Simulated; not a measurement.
# La2PdO4, PBE: a self-consistent calculation at fixed positions

Program: an electronic-structure code (development build), plane waves with its own PAW datasets. The cell is strained, with displaced atoms. It was generated, and needn't be a real material.

## Input

Lengths are in Å, energies in eV and positions fractional. Keys for the starting density, mixing and convergence are left out.

```yaml
crystal:
  lattice:
    - [0.054069, 3.907023, 0.025956]
    - [4.024601, 0.054069, -0.012979]
    - [2.059531, 1.940156, -6.154488]
  atoms:
    - { symbol: La, position: [0.354078, 0.332926, 0.298296] }
    - { symbol: La, position: [0.697444, 0.627772, 0.682604] }
    - { symbol: Pd, position: [0.979401, 0.988479, 0.026552] }
    - { symbol: O, position: [0.577009, 0.973699, 0.013414] }
    - { symbol: O, position: [0.972892, 0.5246, 0.999589] }
    - { symbol: O, position: [0.795953, 0.256187, 0.52085] }
    - { symbol: O, position: [0.289748, 0.778541, 0.502722] }
kpoints:
  mp_grid: { grid: [5, 5, 3], shift: [0.5, 0.5, 0.0] }
magnetization:
  spin_polarized: false
scf:
  occupations: { method: fermi_dirac }
  lower_state_search: "off"
hamiltonian:
  pseudopotentials: { kind: paw }
  xc: pbe
basis:
  ecutwfc: 420
```

## Result

- Free energy: -21747.4437 eV per cell, -3106.7777 eV per atom (its zero depends on the PAW datasets)
- Energy extrapolated to zero smearing: -21747.4304 eV per cell
- Valence electrons: 64
- k-points at the start of the run: 38
- Spin: not polarised

Electrons near each atom are the smooth valence density's integral over a sphere (radii in Å: La 1.40, Pd 1.40, O 0.95). The spheres may overlap, only waves up to 11 Å⁻¹ are summed, and the values aren't ionic charges.

| Atom | Electrons |
|---|---|
| La 1 | 8.41 |
| La 2 | 8.57 |
| Pd 3 | 18.50 |
| O 4 | 5.99 |
| O 5 | 5.70 |
| O 6 | 5.81 |
| O 7 | 5.79 |

Long-wave Fourier components of the smooth valence density, as its integral over the cell times exp(-iG·r), in electrons:

| h k l | d, Å | Re | Im |
|---|---|---|---|
| 0 0 1 | 6.160 | 9.71 | -2.61 |
| 0 1 1 | 3.832 | 7.26 | -1.23 |
| 0 1 0 | 3.817 | 7.27 | 1.71 |
| 1 0 0 | 3.737 | 8.69 | 5.72 |
| 1 0 1 | 3.709 | 5.98 | 4.02 |
| 0 0 2 | 3.080 | 22.8 | -6.72 |
| 0 1 2 | 2.884 | 17.7 | -0.40 |
| 0 1 -1 | 2.864 | 16.8 | 4.90 |
| 1 0 -1 | 2.849 | 18.4 | 3.95 |
| 1 1 1 | 2.841 | 2.25 | 5.99 |
| 1 0 2 | 2.812 | 19.4 | 0.33 |
| 1 -1 0 | 2.765 | 1.60 | 1.23 |
| 1 1 0 | 2.585 | 7.17 | 0.27 |
| 1 1 2 | 2.575 | 7.80 | -3.84 |

This state isn't known to be the ground state.
